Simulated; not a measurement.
# Mn2Se4H4, PBE: a self-consistent calculation at fixed positions

Program: an electronic-structure code (development build), plane waves with its own PAW datasets. The cell is a known structure type with other elements put in, at an estimated volume. It was generated, and needn't be a real material.

## Input

Lengths are in Å, energies in eV and positions fractional. Keys for the starting density, mixing and convergence are left out.

```yaml
crystal:
  lattice:
    - [-2.04127948, 3.53558817, 0.0]
    - [-4.08254683, 0.0, 5.57776489]
    - [2.04126734, 3.53558817, 5.57776489]
  atoms:
    - { symbol: Mn, position: [0.0, 0.0, 0.0], spin: 4.5 }
    - { symbol: Mn, position: [0.5, 0.5, 0.5], spin: -4.5 }
    - { symbol: Se, position: [0.126995, 0.206345, 0.539675] }
    - { symbol: Se, position: [0.626995, 0.706345, 0.039675] }
    - { symbol: Se, position: [0.373005, 0.293655, 0.960325] }
    - { symbol: Se, position: [0.873005, 0.793655, 0.460325] }
    - { symbol: H, position: [0.225809, 0.107531, 0.440861] }
    - { symbol: H, position: [0.725809, 0.607531, 0.940861] }
    - { symbol: H, position: [0.274191, 0.392469, 0.059139] }
    - { symbol: H, position: [0.774191, 0.892469, 0.559139] }
kpoints:
  mp_grid: { grid: [5, 3, 3], shift: [0.5, 0.0, 0.0] }
magnetization:
  spin_polarized: true
scf:
  occupations: { method: fermi_dirac }
hamiltonian:
  pseudopotentials: { kind: paw }
  xc: pbe
basis:
  ecutwfc: 420
```

## Result

- Free energy: -29726.6029 eV per cell, -2972.6603 eV per atom (its zero depends on the PAW datasets)
- Energy extrapolated to zero smearing: -29726.6019 eV per cell
- Valence electrons: 98
- k-points at the start of the run: 23
- Spin: collinear
- Total spin moment of the cell: about 0.0 μB

Electrons near each atom are the smooth valence density's integral over a sphere (radii in Å: Mn 1.40, Se 1.40, H 0.66). The spheres may overlap, only waves up to 11 Å⁻¹ are summed, and the values aren't ionic charges. The spin moments are the program's own, from other spheres that don't overlap.

| Atom | Electrons | Spin moment, μB |
|---|---|---|
| Mn 1 | 13.80 | 4.37 |
| Mn 2 | 13.80 | -4.37 |
| Se 3 | 15.60 | 0.00 |
| Se 4 | 15.60 | 0.00 |
| Se 5 | 15.60 | 0.00 |
| Se 6 | 15.60 | 0.00 |
| H 7 | 1.25 | 0.00 |
| H 8 | 1.25 | 0.00 |
| H 9 | 1.25 | 0.00 |
| H 10 | 1.25 | 0.00 |

Long-wave Fourier components of the smooth valence density, as its integral over the cell times exp(-iG·r), in electrons:

| h k l | d, Å | Re | Im |
|---|---|---|---|
| 0 1 1 | 5.578 | 21.6 | 0.00 |
| 1 1 0 | 3.536 | -2.90 | 0.00 |
| 1 0 1 | 3.536 | -2.90 | 0.00 |
| 0 1 -1 | 3.536 | -2.90 | 0.00 |
| 1 2 1 | 2.986 | 60.7 | 0.00 |
| 1 -1 0 | 2.986 | 60.7 | 0.00 |
| 1 0 -1 | 2.986 | -16.1 | 0.00 |
| 1 1 2 | 2.986 | -16.1 | 0.00 |
| 0 2 0 | 2.986 | -16.1 | 0.00 |
| 0 0 2 | 2.986 | 60.7 | 0.00 |
| 0 2 2 | 2.789 | -20.4 | 0.00 |
| 1 3 2 | 2.190 | 30.2 | 0.00 |
| 1 -2 -1 | 2.190 | 30.2 | 0.00 |
| 1 -1 -2 | 2.190 | 35.2 | 0.00 |

This state isn't known to be the ground state.
